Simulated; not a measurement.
# Lu2Te2Eu2, a composed functional: a self-consistent calculation at fixed positions

Program: an electronic-structure code (development build), plane waves with its own PAW datasets. The cell is a known structure type with other elements put in, then strained and with its atoms displaced. It was generated, and needn't be a real material.

## Input

Lengths are in Å, energies in eV and positions fractional. Keys for the starting density, mixing and convergence are left out.

```yaml
crystal:
  lattice:
    - [2.416856, 4.16157, -0.01073]
    - [-2.368809, 4.13383, -0.011549]
    - [0.001502, -0.02358, 8.815709]
  atoms:
    - { symbol: Lu, position: [0.352582, 0.335033, 0.732653] }
    - { symbol: Lu, position: [0.661364, 0.664138, 0.258987] }
    - { symbol: Te, position: [0.338984, 0.335343, 0.263163] }
    - { symbol: Te, position: [0.645366, 0.696882, 0.752698] }
    - { symbol: Eu, position: [0.997164, 0.008437, 0.002] }
    - { symbol: Eu, position: [0.000901, 0.012889, 0.493691] }
kpoints:
  mp_grid: { grid: [4, 5, 2], shift: [0.0, 0.5, 0.5] }
magnetization:
  spin_polarized: false
scf:
  occupations: { method: gaussian, width: 0.0129 }
  lower_state_search: "off"
hamiltonian:
  pseudopotentials: { kind: paw }
  xc:
    exchange: { pbe: { weight: 1.0, kappa: 0.648, mu: 0.1342 } }
    correlation: lyp
basis:
  ecutwfc: 420
```

## Result

- Free energy: -60290.3591 eV per cell, -10048.3932 eV per atom (its zero depends on the PAW datasets)
- Energy extrapolated to zero smearing: -60290.3567 eV per cell
- Valence electrons: 116
- k-points at the start of the run: 20
- Spin: not polarised

Electrons near each atom are the smooth valence density's integral over a sphere (radii in Å: Lu 1.40, Te 1.40, Eu 1.40). The spheres may overlap, only waves up to 11 Å⁻¹ are summed, and the values aren't ionic charges.

| Atom | Electrons |
|---|---|
| Lu 1 | 23.15 |
| Lu 2 | 23.15 |
| Te 3 | 14.34 |
| Te 4 | 14.35 |
| Eu 5 | 14.77 |
| Eu 6 | 14.82 |

Long-wave Fourier components of the smooth valence density, as its integral over the cell times exp(-iG·r), in electrons:

| h k l | d, Å | Re | Im |
|---|---|---|---|
| 0 0 1 | 8.816 | -4.89 | -0.88 |
| 0 0 2 | 4.408 | -39.4 | 1.00 |
| 1 0 0 | 4.166 | -11.9 | 0.49 |
| 1 1 0 | 4.147 | -4.42 | -0.18 |
| 0 1 0 | 4.124 | -6.17 | -0.68 |
| 1 0 -1 | 3.770 | -11.2 | 4.83 |
| 1 0 1 | 3.763 | 15.6 | -0.95 |
| 1 1 -1 | 3.761 | 17.3 | -1.19 |
| 1 1 1 | 3.745 | -14.0 | -1.49 |
| 0 1 -1 | 3.740 | -10.8 | 0.57 |
| 0 1 1 | 3.732 | 14.9 | 3.71 |
| 1 0 -2 | 3.031 | 53.0 | -1.27 |
| 1 1 -2 | 3.029 | 39.0 | -2.05 |
| 1 0 2 | 3.024 | 45.7 | 0.17 |

This state isn't known to be the ground state.
